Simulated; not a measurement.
# YbS, PBE: a self-consistent calculation at fixed positions

Program: an electronic-structure code (development build), plane waves with its own PAW datasets. The cell is a crystal's, with a point defect. It was generated, and needn't be a real material.

## Input

Lengths are in Å, energies in eV and positions fractional. Keys for the starting density, mixing and convergence are left out.

```yaml
crystal:
  lattice:
    - [-0.028567, 2.75011, 2.697446]
    - [2.737416, 0.025798, 2.643081]
    - [2.781972, 2.740302, -0.018759]
  atoms:
    - { symbol: Yb, position: [0.017005, 0.990934, 0.994228] }
    - { symbol: S, position: [0.232407, 0.242379, 0.259587] }
kpoints:
  mp_grid: { grid: [6, 6, 6], shift: [0.0, 0.5, 0.5] }
magnetization:
  spin_polarized: false
scf:
  occupations: { method: fermi_dirac }
  lower_state_search: "off"
hamiltonian:
  pseudopotentials: { kind: paw }
  xc: pbe
basis:
  ecutwfc: 420
```

## Result

- Free energy: -14698.9357 eV per cell, -7349.4678 eV per atom (its zero depends on the PAW datasets)
- Energy extrapolated to zero smearing: -14698.9012 eV per cell
- Valence electrons: 30
- k-points at the start of the run: 108
- Spin: not polarised

Electrons near each atom are the smooth valence density's integral over a sphere (radii in Å: Yb 1.40, S 1.32). The spheres may overlap, only waves up to 11 Å⁻¹ are summed, and the values aren't ionic charges.

| Atom | Electrons |
|---|---|
| Yb 1 | 22.68 |
| S 2 | 5.91 |

Long-wave Fourier components of the smooth valence density, as its integral over the cell times exp(-iG·r), in electrons:

| h k l | d, Å | Re | Im |
|---|---|---|---|
| 1 0 0 | 3.186 | 17.3 | -4.84 |
| 0 0 1 | 3.170 | 16.8 | -2.38 |
| 1 1 1 | 3.141 | 16.6 | 2.71 |
| 0 1 0 | 3.102 | 16.9 | -1.94 |
| 0 1 1 | 2.773 | 13.3 | 1.49 |
| 1 0 1 | 2.732 | 13.2 | -1.22 |
| 1 1 0 | 2.679 | 13.2 | -1.11 |
| 1 0 -1 | 1.953 | 12.2 | -1.52 |
| 1 1 2 | 1.952 | 12.3 | 0.30 |
| 1 -1 0 | 1.940 | 12.1 | -1.81 |
| 2 1 1 | 1.926 | 12.0 | -1.22 |
| 1 2 1 | 1.901 | 11.8 | 0.57 |
| 0 1 -1 | 1.900 | 11.8 | 0.29 |
| 0 1 2 | 1.678 | 9.45 | 1.42 |

This state isn't known to be the ground state.
